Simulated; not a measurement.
# Sb2Te2I2, PBE with spin-orbit coupling: a self-consistent calculation at fixed positions

Program: an electronic-structure code (development build), plane waves with its own PAW datasets. The cell matches entry 1008205 of the Crystallography Open Database, at 1.003 times its volume per atom.

## Input

Lengths are in Å, energies in eV and positions fractional. Keys for the starting density, mixing and convergence are left out.

```yaml
crystal:
  lattice:
    - [7.577305, 0.0, 0.0]
    - [0.409515, 5.970856, 3.935234]
    - [-1.179297, -1.0167, 3.935234]
  atoms:
    - { symbol: Sb, position: [0.75337, 0.51507, 0.61913] }
    - { symbol: Sb, position: [0.24663, 0.48493, 0.38087] }
    - { symbol: Te, position: [0.09445, 0.25352, 0.92048] }
    - { symbol: Te, position: [0.90555, 0.74648, 0.07952] }
    - { symbol: I, position: [0.63647, 0.20036, 0.21804] }
    - { symbol: I, position: [0.36353, 0.79964, 0.78196] }
kpoints:
  mp_grid: { grid: [3, 3, 5], shift: [0.5, 0.5, 0.0] }
magnetization:
  noncollinear: true
  spin_orbit: true
scf:
  occupations: { method: fermi_dirac }
hamiltonian:
  pseudopotentials: { kind: paw_fr }
  xc: pbe
basis:
  ecutwfc: 420
```

## Result

- Free energy: -41972.3289 eV per cell, -6995.3881 eV per atom (its zero depends on the PAW datasets)
- Energy extrapolated to zero smearing: -41972.3262 eV per cell
- Valence electrons: 96
- k-points at the start of the run: 23
- Spin: spinor wavefunctions, with every site's spin moment under 0.01 μB

Electrons near each atom are the smooth valence density's integral over a sphere (radii in Å: Sb 1.40, Te 1.40, I 1.40). The spheres may overlap, only waves up to 11 Å⁻¹ are summed, and the values aren't ionic charges.

| Atom | Electrons |
|---|---|
| Sb 1 | 12.93 |
| Sb 2 | 12.93 |
| Te 3 | 14.07 |
| Te 4 | 14.07 |
| I 5 | 15.05 |
| I 6 | 15.05 |

Long-wave Fourier components of the smooth valence density, as the integral over the cell of the density times exp(-iG·r), in electrons:

| h k l | d, Å | Re | Im |
|---|---|---|---|
| 1 0 0 | 7.193 | 4.22 | 0.00 |
| 0 1 0 | 6.765 | -17.5 | 0.00 |
| 1 1 0 | 5.350 | -3.29 | 0.00 |
| 1 -1 0 | 4.593 | -9.47 | 0.00 |
| 1 0 -1 | 3.936 | 3.14 | 0.00 |
| 0 1 1 | 3.935 | 3.14 | 0.00 |
| 0 0 1 | 3.845 | 9.25 | 0.00 |
| 1 -1 -1 | 3.842 | 9.24 | 0.00 |
| 2 0 0 | 3.596 | -15.3 | 0.00 |
| 2 1 0 | 3.396 | -22.3 | 0.00 |
| 0 2 0 | 3.383 | -19.7 | 0.00 |
| 1 2 0 | 3.257 | 9.01 | 0.00 |
| 1 1 1 | 3.161 | 31.6 | 0.00 |
| 2 0 -1 | 3.160 | 31.6 | 0.00 |

This state isn't known to be the ground state.
